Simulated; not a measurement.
# TiRb2Cl6, LDA: a self-consistent calculation at fixed positions

Program: an electronic-structure code (development build), plane waves with its own PAW datasets. The cell matches entry 1010193 of the Crystallography Open Database, at 0.984 times its volume per atom.

## Input

Lengths are in Å, energies in eV and positions fractional. Keys for the starting density, mixing and convergence are left out.

```yaml
crystal:
  lattice:
    - [0.0, 4.934189, 4.934189]
    - [4.934189, 0.0, 4.934189]
    - [4.934189, 4.934189, 0.0]
  atoms:
    - { symbol: Ti, position: [0.0, 0.0, 0.0] }
    - { symbol: Rb, position: [0.25, 0.25, 0.25] }
    - { symbol: Rb, position: [0.75, 0.75, 0.75] }
    - { symbol: Cl, position: [0.765, 0.235, 0.235] }
    - { symbol: Cl, position: [0.235, 0.765, 0.235] }
    - { symbol: Cl, position: [0.235, 0.765, 0.765] }
    - { symbol: Cl, position: [0.765, 0.235, 0.765] }
    - { symbol: Cl, position: [0.235, 0.235, 0.765] }
    - { symbol: Cl, position: [0.765, 0.765, 0.235] }
kpoints:
  mp_grid: { grid: [3, 3, 3], shift: [0.0, 0.0, 0.0] }
magnetization:
  spin_polarized: true
  magnetic_field: -2.19
scf:
  occupations: { method: fermi_dirac }
hamiltonian:
  pseudopotentials: { kind: paw }
  xc: lda
basis:
  ecutwfc: 420
```

## Result

- Free energy: -15072.7132 eV per cell, -1674.7459 eV per atom (its zero depends on the PAW datasets)
- Energy extrapolated to zero smearing: -15072.7131 eV per cell
- Valence electrons: 72
- k-points at the start of the run: 4
- Spin: collinear, with every site's spin moment under 0.01 μB

Electrons near each atom are the smooth valence density's integral over a sphere (radii in Å: Ti 1.40, Rb 1.40, Cl 1.28). The spheres may overlap, only waves up to 11 Å⁻¹ are summed, and the values aren't ionic charges.

| Atom | Electrons |
|---|---|
| Ti 1 | 11.24 |
| Rb 2 | 7.43 |
| Rb 3 | 7.43 |
| Cl 4 | 6.21 |
| Cl 5 | 6.21 |
| Cl 6 | 6.21 |
| Cl 7 | 6.21 |
| Cl 8 | 6.21 |
| Cl 9 | 6.21 |

Long-wave Fourier components of the smooth valence density, as its integral over the cell times exp(-iG·r), in electrons:

| h k l | d, Å | Re | Im |
|---|---|---|---|
| 0 0 1 | 5.697 | 13.3 | 0.00 |
| 0 1 0 | 5.697 | 13.3 | 0.00 |
| 1 0 0 | 5.697 | 13.3 | 0.00 |
| 1 1 1 | 5.697 | 13.3 | 0.00 |
| 0 1 1 | 4.934 | 7.77 | 0.00 |
| 1 0 1 | 4.934 | 7.77 | 0.00 |
| 1 1 0 | 4.934 | 7.77 | 0.00 |
| 0 1 -1 | 3.489 | 9.66 | 0.00 |
| 1 0 -1 | 3.489 | 9.66 | 0.00 |
| 1 1 2 | 3.489 | 9.66 | 0.00 |
| 1 2 1 | 3.489 | 9.66 | 0.00 |
| 1 -1 0 | 3.489 | 9.66 | 0.00 |
| 2 1 1 | 3.489 | 9.66 | 0.00 |
| 0 1 2 | 2.975 | 6.43 | 0.00 |

This state isn't known to be the ground state.
